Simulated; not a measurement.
# YCd, r2SCAN: a self-consistent calculation at fixed positions

Program: an electronic-structure code (development build), plane waves with its own PAW datasets. The cell is a known structure type with other elements put in, then strained and with its atoms displaced. It was generated, and needn't be a real material.

## Input

Lengths are in Å, energies in eV and positions fractional. Keys for the starting density, mixing and convergence are left out.

```yaml
crystal:
  lattice:
    - [3.266216, -0.00117, 0.02835]
    - [-0.00117, 3.333454, 0.024188]
    - [0.029823, 0.025444, 3.32607]
  atoms:
    - { symbol: "Y", position: [0.49533, 0.4893, 0.493707] }
    - { symbol: Cd, position: [0.027496, 0.953679, 0.998332] }
kpoints:
  mp_grid: { grid: [6, 5, 5], shift: [0.0, 0.5, 0.5] }
magnetization:
  spin_polarized: false
scf:
  occupations: { method: cold, width: 0.0289 }
  lower_state_search: "off"
hamiltonian:
  pseudopotentials: { kind: paw }
  xc: r2scan
basis:
  ecutwfc: 500
```

## Result

- Free energy: -12126.8347 eV per cell, -6063.4174 eV per atom (its zero depends on the PAW datasets)
- Energy extrapolated to zero smearing: -12126.8345 eV per cell
- Valence electrons: 31
- k-points at the start of the run: 76
- Spin: not polarised

Electrons near each atom are the smooth valence density's integral over a sphere (radii in Å: Y 1.40, Cd 1.40). The spheres may overlap, only waves up to 11 Å⁻¹ are summed, and the values aren't ionic charges.

| Atom | Electrons |
|---|---|
| Y 1 | 9.26 |
| Cd 2 | 19.32 |

Long-wave Fourier components of the smooth valence density, as the integral over the cell of the density times exp(-iG·r), in electrons:

| h k l | d, Å | Re | Im |
|---|---|---|---|
| 0 1 0 | 3.333 | 7.91 | 3.76 |
| 0 0 1 | 3.325 | 8.50 | -0.08 |
| 1 0 0 | 3.266 | 8.25 | -2.63 |
| 0 1 1 | 2.372 | 14.4 | 3.70 |
| 1 0 1 | 2.351 | 14.6 | -1.52 |
| 0 1 -1 | 2.337 | 14.2 | 3.13 |
| 1 -1 0 | 2.334 | 13.4 | -5.03 |
| 1 1 0 | 2.332 | 14.5 | 1.64 |
| 1 0 -1 | 2.310 | 14.3 | -2.01 |
| 1 1 1 | 1.930 | 5.93 | 0.75 |
| 1 -1 1 | 1.912 | 5.05 | -3.76 |
| 1 -1 -1 | 1.908 | 4.97 | -3.70 |
| 1 1 -1 | 1.889 | 5.80 | 0.76 |
| 0 2 0 | 1.667 | 7.65 | 4.12 |

This state isn't known to be the ground state.
